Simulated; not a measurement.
# YBa2Cu4O8, a composed functional: a self-consistent calculation at fixed positions

Program: an electronic-structure code (development build), plane waves with its own PAW datasets. The cell is strained, with displaced atoms. It was generated, and needn't be a real material.

## Input

Lengths are in Å, energies in eV and positions fractional. Keys for the starting density, mixing and convergence are left out.

```yaml
crystal:
  lattice:
    - [-3.799537, -0.043067, 0.10377]
    - [-0.04341, -3.870502, 0.103452]
    - [-0.346213, 1.571361, 13.437293]
  atoms:
    - { symbol: "Y", position: [0.53575, 0.513327, 0.985788] }
    - { symbol: Ba, position: [0.53061, 0.630784, 0.253314] }
    - { symbol: Ba, position: [0.473826, 0.342263, 0.743064] }
    - { symbol: Cu, position: [0.947367, 0.192005, 0.421164] }
    - { symbol: Cu, position: [0.025579, 0.789231, 0.576538] }
    - { symbol: Cu, position: [0.009405, 0.112774, 0.139788] }
    - { symbol: Cu, position: [0.998086, 0.941737, 0.88597] }
    - { symbol: O, position: [0.976609, 0.166554, 0.306433] }
    - { symbol: O, position: [0.980927, 0.798536, 0.717031] }
    - { symbol: O, position: [0.463664, 0.04735, 0.114223] }
    - { symbol: O, position: [0.433837, 0.003496, 0.896571] }
    - { symbol: O, position: [0.006897, 0.565819, 0.09197] }
    - { symbol: O, position: [0.956192, 0.45527, 0.890199] }
    - { symbol: O, position: [0.021736, 0.640601, 0.427557] }
    - { symbol: O, position: [0.994651, 0.24727, 0.548019] }
kpoints:
  mp_grid: { grid: [5, 5, 2], shift: [0.5, 0.5, 0.0] }
magnetization:
  spin_polarized: false
scf:
  occupations: { method: gaussian, width: 0.0235 }
  lower_state_search: "off"
hamiltonian:
  pseudopotentials: { kind: paw }
  xc: { exchange: r2scan, correlation: pbe }
basis:
  ecutwfc: 500
```

## Result

- Free energy: -46861.6766 eV per cell, -3124.1118 eV per atom (its zero depends on the PAW datasets)
- Energy extrapolated to zero smearing: -46861.6759 eV per cell
- Valence electrons: 155
- k-points at the start of the run: 26
- Spin: not polarised

Electrons near each atom are the smooth valence density's integral over a sphere (radii in Å: Y 1.40, Ba 1.40, Cu 1.40, O 0.95). The spheres may overlap, only waves up to 11 Å⁻¹ are summed, and the values aren't ionic charges.

| Atom | Electrons |
|---|---|
| Y 1 | 9.13 |
| Ba 2 | 7.46 |
| Ba 3 | 7.45 |
| Cu 4 | 20.94 |
| Cu 5 | 19.01 |
| Cu 6 | 19.32 |
| Cu 7 | 19.71 |
| O 8 | 5.95 |
| O 9 | 5.67 |
| O 10 | 5.76 |
| O 11 | 5.88 |
| O 12 | 5.73 |
| O 13 | 5.85 |
| O 14 | 5.67 |
| O 15 | 5.75 |

Long-wave Fourier components of the smooth valence density, as its integral over the cell times exp(-iG·r), in electrons:

| h k l | d, Å | Re | Im |
|---|---|---|---|
| 0 0 1 | 13.460 | 7.34 | -1.79 |
| 0 0 2 | 6.730 | 16.7 | 4.55 |
| 0 0 3 | 4.487 | -23.6 | 4.85 |
| 0 1 0 | 3.855 | 24.9 | -5.68 |
| 0 1 -1 | 3.798 | 28.3 | -0.53 |
| 1 0 0 | 3.795 | 66.5 | 2.25 |
| 1 0 1 | 3.705 | -18.7 | -4.59 |
| 0 1 1 | 3.620 | -16.8 | -1.50 |
| 1 0 -1 | 3.602 | -25.4 | -0.95 |
| 0 1 -2 | 3.484 | -10.6 | 0.48 |
| 1 0 2 | 3.384 | 10.2 | 2.55 |
| 0 0 4 | 3.365 | -38.1 | 10.1 |
| 1 0 -2 | 3.232 | 25.0 | -0.92 |
| 0 1 2 | 3.222 | 7.16 | 3.01 |

This state isn't known to be the ground state.
